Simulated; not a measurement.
# TlPO9, PBE: a self-consistent calculation at fixed positions

Program: an electronic-structure code (development build), plane waves with its own PAW datasets. The cell is a known structure type with other elements put in, then strained and with its atoms displaced. It was generated, and needn't be a real material.

## Input

Lengths are in Å, energies in eV and positions fractional. Keys for the starting density, mixing and convergence are left out.

```yaml
crystal:
  lattice:
    - [5.388963, -0.028787, -0.021182]
    - [-0.028787, 5.352514, 0.013155]
    - [-0.021182, 0.013155, 5.367938]
  atoms:
    - { symbol: Tl, position: [0.994221, 0.97314, 0.003802] }
    - { symbol: P, position: [0.504819, 0.491492, 0.484311] }
    - { symbol: O, position: [0.975268, 0.520156, 0.478046] }
    - { symbol: O, position: [0.506904, 0.024702, 0.494813] }
    - { symbol: O, position: [0.487627, 0.490406, 0.027317] }
    - { symbol: O, position: [0.991587, 0.231474, 0.478784] }
    - { symbol: O, position: [0.981393, 0.730962, 0.527052] }
    - { symbol: O, position: [0.493167, 0.010433, 0.256644] }
    - { symbol: O, position: [0.514284, 0.000283, 0.768788] }
    - { symbol: O, position: [0.259756, 0.504461, 0.987698] }
    - { symbol: O, position: [0.754829, 0.439098, 0.987717] }
kpoints:
  mp_grid: { grid: [4, 4, 4], shift: [0.5, 0.5, 0.5] }
magnetization:
  spin_polarized: false
scf:
  occupations: { method: gaussian, width: 0.1682 }
  lower_state_search: "off"
hamiltonian:
  pseudopotentials: { kind: paw }
  xc: pbe
basis:
  ecutwfc: 420
```

## Result

- Free energy: -17270.1370 eV per cell, -1570.0125 eV per atom (its zero depends on the PAW datasets)
- Energy extrapolated to zero smearing: -17270.0383 eV per cell
- Valence electrons: 72
- k-points at the start of the run: 32
- Spin: not polarised

Electrons near each atom are the smooth valence density's integral over a sphere (radii in Å: Tl 1.40, P 1.39, O 0.95). The spheres may overlap, only waves up to 11 Å⁻¹ are summed, and the values aren't ionic charges.

| Atom | Electrons |
|---|---|
| Tl 1 | 11.06 |
| P 2 | 3.65 |
| O 3 | 6.19 |
| O 4 | 5.90 |
| O 5 | 5.99 |
| O 6 | 5.37 |
| O 7 | 6.13 |
| O 8 | 5.77 |
| O 9 | 5.42 |
| O 10 | 5.86 |
| O 11 | 5.42 |

Long-wave Fourier components of the smooth valence density, as the integral over the cell of the density times exp(-iG·r), in electrons:

| h k l | d, Å | Re | Im |
|---|---|---|---|
| 1 0 0 | 5.389 | 1.40 | 2.36 |
| 0 0 1 | 5.368 | 2.14 | -1.37 |
| 0 1 0 | 5.352 | 1.89 | -1.31 |
| 1 0 -1 | 3.818 | -3.10 | -2.29 |
| 1 -1 0 | 3.818 | -4.92 | -2.74 |
| 0 1 1 | 3.799 | -4.53 | 0.58 |
| 1 0 1 | 3.788 | -4.40 | -1.21 |
| 0 1 -1 | 3.781 | -1.29 | -0.57 |
| 1 1 0 | 3.777 | -1.85 | 3.74 |
| 1 -1 -1 | 3.124 | 15.3 | 1.87 |
| 1 -1 1 | 3.098 | 15.7 | 0.77 |
| 1 1 -1 | 3.092 | 21.0 | 2.05 |
| 1 1 1 | 3.086 | 17.9 | 1.18 |
| 2 0 0 | 2.694 | 26.0 | 3.44 |

This state isn't known to be the ground state.
